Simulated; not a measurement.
# Ru3NiAl2Nb2, PBE: a self-consistent calculation at fixed positions

Program: an electronic-structure code (development build), plane waves with its own PAW datasets. The cell is a crystal's, with a point defect. It was generated, and needn't be a real material.

## Input

Lengths are in Å, energies in eV and positions fractional. Keys for the starting density, mixing and convergence are left out.

```yaml
crystal:
  lattice:
    - [-2.933256, 6.09674, 3.048531]
    - [3.030323, 0.03166, 3.082279]
    - [3.038437, 3.089187, 0.023546]
  atoms:
    - { symbol: Ru, position: [0.124699, 0.350681, 0.273166] }
    - { symbol: Ru, position: [0.605058, 0.876851, 0.245396] }
    - { symbol: Ru, position: [0.389636, 0.116021, 0.757821] }
    - { symbol: Ni, position: [0.870651, 0.613129, 0.768954] }
    - { symbol: Al, position: [0.002938, 0.988423, 0.998001] }
    - { symbol: Al, position: [0.505431, 0.491021, 0.033727] }
    - { symbol: Nb, position: [0.239375, 0.771797, 0.48925] }
    - { symbol: Nb, position: [0.75624, 0.229169, 0.517131] }
kpoints:
  mp_grid: { grid: [3, 5, 5], shift: [0.5, 0.5, 0.5] }
magnetization:
  spin_polarized: false
scf:
  occupations: { method: fermi_dirac, width: 0.0296 }
  lower_state_search: "off"
hamiltonian:
  pseudopotentials: { kind: paw }
  xc: pbe
basis:
  ecutwfc: 420
```

## Result

- Free energy: -33658.6490 eV per cell, -4207.3311 eV per atom (its zero depends on the PAW datasets)
- Energy extrapolated to zero smearing: -33658.6336 eV per cell
- Valence electrons: 98
- k-points at the start of the run: 38
- Spin: not polarised

Electrons near each atom are the smooth valence density's integral over a sphere (radii in Å: Ru 1.40, Ni 1.38, Al 1.40, Nb 1.40). The spheres may overlap, only waves up to 11 Å⁻¹ are summed, and the values aren't ionic charges.

| Atom | Electrons |
|---|---|
| Ru 1 | 15.53 |
| Ru 2 | 15.50 |
| Ru 3 | 15.47 |
| Ni 4 | 17.88 |
| Al 5 | 2.49 |
| Al 6 | 2.68 |
| Nb 7 | 11.72 |
| Nb 8 | 11.61 |

Long-wave Fourier components of the smooth valence density, as its integral over the cell times exp(-iG·r), in electrons:

| h k l | d, Å | Re | Im |
|---|---|---|---|
| 1 0 0 | 6.960 | 0.55 | 1.80 |
| 1 0 1 | 3.698 | -7.41 | 5.00 |
| 0 1 0 | 3.692 | 0.89 | 0.89 |
| 0 1 1 | 3.673 | -3.66 | -1.57 |
| 1 1 1 | 3.555 | -17.0 | -3.58 |
| 0 0 1 | 3.518 | -13.0 | 3.70 |
| 1 -1 0 | 3.506 | -15.9 | -4.11 |
| 2 0 0 | 3.480 | -9.85 | 3.19 |
| 1 1 0 | 3.062 | -28.1 | -3.53 |
| 2 0 1 | 3.061 | -27.8 | 1.75 |
| 1 -1 -1 | 3.010 | -28.1 | -0.50 |
| 2 1 1 | 2.824 | 5.37 | -3.03 |
| 1 0 -1 | 2.776 | 4.54 | -0.96 |
| 2 -1 0 | 2.767 | 4.26 | -4.30 |

This state isn't known to be the ground state.
